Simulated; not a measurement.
# CrS2Li, PBE: a self-consistent calculation at fixed positions

Program: an electronic-structure code (development build), plane waves with its own PAW datasets. The cell is strained, with displaced atoms. It was generated, and needn't be a real material.

## Input

Lengths are in Å, energies in eV and positions fractional. Keys for the starting density, mixing and convergence are left out.

```yaml
crystal:
  lattice:
    - [1.671389, 2.908883, 0.006458]
    - [-1.691017, 2.920215, 0.02428]
    - [-0.031044, 0.030912, 5.926345]
  atoms:
    - { symbol: Cr, position: [0.995434, 0.988097, 0.005438], spin: 3, spin_axis: [1.0, 0.0, 0.0] }
    - { symbol: S, position: [0.318859, 0.304654, 0.207741] }
    - { symbol: S, position: [0.657917, 0.615088, 0.764761] }
    - { symbol: Li, position: [0.135851, 0.955569, 0.481981] }
kpoints:
  mp_grid: { grid: [6, 6, 3], shift: [0.5, 0.5, 0.5] }
magnetization:
  noncollinear: true
  spin_orbit: false
  spin_spiral: { q: [0.5, 0.0, 0.0] }
scf:
  occupations: { method: fermi_dirac }
hamiltonian:
  pseudopotentials: { kind: paw }
  xc: pbe
basis:
  ecutwfc: 420
```

## Result

- Free energy: -5390.1754 eV per cell, -1347.5439 eV per atom (its zero depends on the PAW datasets)
- Energy extrapolated to zero smearing: -5390.1745 eV per cell
- Valence electrons: 29
- k-points at the start of the run: 54
- Spin: spinor wavefunctions

Electrons near each atom are the smooth valence density's integral over a sphere (radii in Å: Cr 1.40, S 1.32, Li 1.40). The spheres may overlap, only waves up to 11 Å⁻¹ are summed, and the values aren't ionic charges. The spin moments are the program's own, under a smooth weight round each atom that overlaps its neighbours', so an atom can show some of a neighbour's spin and they needn't add up to the total. Each is in the spiral's frame at its atom.

| Atom | Electrons | Spin moment (x, y, z), μB |
|---|---|---|
| Cr 1 | 13.77 | 2.33, 0.00, 0.00 |
| S 2 | 5.65 | 0.03, -0.05, 0.00 |
| S 3 | 5.49 | 0.01, 0.03, 0.00 |
| Li 4 | 3.05 | 0.01, 0.00, 0.00 |

Long-wave Fourier components of the smooth valence density, as the integral over the cell of the density times exp(-iG·r), in electrons:

| h k l | d, Å | Re | Im |
|---|---|---|---|
| 0 0 1 | 5.926 | 11.6 | -0.53 |
| 0 0 2 | 2.963 | 6.22 | -1.07 |
| 0 1 0 | 2.921 | 8.19 | 0.46 |
| 1 1 0 | 2.914 | 8.50 | -0.80 |
| 1 0 0 | 2.904 | 7.94 | -1.34 |
| 0 1 1 | 2.635 | 3.37 | -1.61 |
| 1 1 1 | 2.626 | 9.95 | 2.69 |
| 1 0 -1 | 2.612 | 10.6 | 1.96 |
| 0 1 -1 | 2.605 | 9.56 | 1.11 |
| 1 1 -1 | 2.604 | 3.34 | 1.33 |
| 1 0 1 | 2.604 | 3.47 | 0.51 |
| 0 1 2 | 2.095 | 8.68 | 0.95 |
| 1 1 2 | 2.089 | 9.61 | 0.37 |
| 1 0 -2 | 2.078 | 8.98 | -0.81 |

This state isn't known to be the ground state.
